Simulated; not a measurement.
# Li4Pb2Cd2H, r2SCAN: a self-consistent calculation at fixed positions

Program: an electronic-structure code (development build), plane waves with its own PAW datasets. The cell is a crystal's, with a point defect. It was generated, and needn't be a real material.

## Input

Lengths are in Å, energies in eV and positions fractional. Keys for the starting density, mixing and convergence are left out.

```yaml
crystal:
  lattice:
    - [-3.495067, 6.896974, 3.472364]
    - [3.437805, -0.075999, 3.5671]
    - [3.497025, 3.517076, -0.13522]
  atoms:
    - { symbol: Li, position: [0.114075, 0.374113, 0.239758] }
    - { symbol: Li, position: [0.615813, 0.869553, 0.251342] }
    - { symbol: Pb, position: [0.994457, 0.974388, 0.030341] }
    - { symbol: Pb, position: [0.506513, 0.480381, 0.008532] }
    - { symbol: Cd, position: [0.374105, 0.115482, 0.752253] }
    - { symbol: Cd, position: [0.88349, 0.605988, 0.753571] }
    - { symbol: Li, position: [0.241366, 0.742689, 0.500686] }
    - { symbol: Li, position: [0.753689, 0.253475, 0.503068] }
    - { symbol: H, position: [0.272481, 0.7092, 0.869287] }
kpoints:
  mp_grid: { grid: [3, 4, 4], shift: [0.0, 0.5, 0.0] }
magnetization:
  spin_polarized: false
scf:
  occupations: { method: fermi_dirac, width: 0.0515 }
  lower_state_search: "off"
hamiltonian:
  pseudopotentials: { kind: paw }
  xc: r2scan
basis:
  ecutwfc: 500
```

## Result

- Free energy: -41215.7480 eV per cell, -4579.5276 eV per atom (its zero depends on the PAW datasets)
- Energy extrapolated to zero smearing: -41215.7380 eV per cell
- Valence electrons: 81
- k-points at the start of the run: 24
- Spin: not polarised

Electrons near each atom are the smooth valence density's integral over a sphere (radii in Å: Li 1.40, Pb 1.40, Cd 1.40, H 0.66). The spheres may overlap, only waves up to 11 Å⁻¹ are summed, and the values aren't ionic charges.

| Atom | Electrons |
|---|---|
| Li 1 | 2.57 |
| Li 2 | 2.50 |
| Pb 3 | 12.11 |
| Pb 4 | 12.10 |
| Cd 5 | 18.75 |
| Cd 6 | 18.74 |
| Li 7 | 2.57 |
| Li 8 | 2.46 |
| H 9 | 0.65 |

Long-wave Fourier components of the smooth valence density, as its integral over the cell times exp(-iG·r), in electrons:

| h k l | d, Å | Re | Im |
|---|---|---|---|
| 1 0 0 | 8.055 | 0.87 | -0.75 |
| 0 1 0 | 4.352 | -1.11 | 0.48 |
| 1 0 1 | 4.306 | 1.28 | -0.65 |
| 0 0 1 | 4.190 | 16.7 | 26.1 |
| 0 1 1 | 4.176 | -0.03 | -1.24 |
| 1 -1 0 | 4.098 | 10.5 | -29.9 |
| 2 0 0 | 4.027 | 16.3 | 27.3 |
| 1 1 1 | 3.985 | 16.5 | -26.3 |
| 1 1 0 | 3.607 | -11.6 | 0.45 |
| 2 0 1 | 3.498 | -12.8 | -1.27 |
| 1 -1 -1 | 3.481 | -12.3 | 3.19 |
| 1 0 -1 | 3.318 | -1.40 | 0.71 |
| 2 -1 0 | 3.209 | -1.71 | 0.11 |
| 2 1 1 | 3.171 | -0.58 | -0.62 |

This state isn't known to be the ground state.
